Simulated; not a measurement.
# In2HgB4, RPBE: a self-consistent calculation at fixed positions

Program: an electronic-structure code (development build), plane waves with its own PAW datasets. The cell is a known structure type with other elements put in, then strained and with its atoms displaced. It was generated, and needn't be a real material.

## Input

Lengths are in Å, energies in eV and positions fractional. Keys for the starting density, mixing and convergence are left out.

```yaml
crystal:
  lattice:
    - [0.001604, 4.854397, 0.006668]
    - [4.884419, 0.001604, 0.00269]
    - [2.440322, 2.421334, -4.875001]
  atoms:
    - { symbol: In, position: [0.742176, 0.253331, 0.518521] }
    - { symbol: Hg, position: [0.056408, 0.02366, 0.967968] }
    - { symbol: B, position: [0.354758, 0.380992, 0.736198] }
    - { symbol: B, position: [0.632119, 0.064598, 0.273408] }
    - { symbol: B, position: [0.901333, 0.869491, 0.728794] }
    - { symbol: B, position: [0.13284, 0.652528, 0.269179] }
    - { symbol: In, position: [0.525918, 0.52937, 0.956682] }
kpoints:
  mp_grid: { grid: [4, 4, 4], shift: [0.5, 0.0, 0.5] }
magnetization:
  spin_polarized: false
scf:
  occupations: { method: methfessel_paxton, width: 0.093 }
  lower_state_search: "off"
hamiltonian:
  pseudopotentials: { kind: paw }
  xc: rpbe
basis:
  ecutwfc: 420
```

## Result

- Free energy: -25653.5974 eV per cell, -3664.7996 eV per atom (its zero depends on the PAW datasets)
- Energy extrapolated to zero smearing: -25653.5965 eV per cell
- Valence electrons: 58
- k-points at the start of the run: 32
- Spin: not polarised

Electrons near each atom are the smooth valence density's integral over a sphere (radii in Å: In 1.40, Hg 1.40, B 1.15). The spheres may overlap, only waves up to 11 Å⁻¹ are summed, and the values aren't ionic charges.

| Atom | Electrons |
|---|---|
| In 1 | 11.99 |
| Hg 2 | 19.21 |
| B 3 | 3.16 |
| B 4 | 2.41 |
| B 5 | 2.73 |
| B 6 | 2.54 |
| In 7 | 11.87 |

Long-wave Fourier components of the smooth valence density, as its integral over the cell times exp(-iG·r), in electrons:

| h k l | d, Å | Re | Im |
|---|---|---|---|
| 0 0 1 | 4.880 | 14.6 | 7.30 |
| 0 1 0 | 4.370 | 6.26 | -9.33 |
| 0 1 1 | 4.366 | 7.87 | 8.68 |
| 1 0 0 | 4.351 | 5.00 | 5.39 |
| 1 0 1 | 4.342 | 5.46 | -12.8 |
| 1 1 1 | 3.444 | 12.9 | -4.55 |
| 1 -1 0 | 3.442 | 13.7 | -2.81 |
| 1 1 0 | 2.817 | 23.9 | -3.28 |
| 1 -1 -1 | 2.814 | 24.3 | -9.66 |
| 1 -1 1 | 2.811 | 26.0 | 6.23 |
| 1 1 2 | 2.810 | 25.5 | -5.83 |
| 0 1 -1 | 2.709 | 3.27 | 6.40 |
| 0 1 2 | 2.706 | 2.60 | -6.68 |
| 1 0 -1 | 2.706 | 4.28 | -10.1 |

This state isn't known to be the ground state.
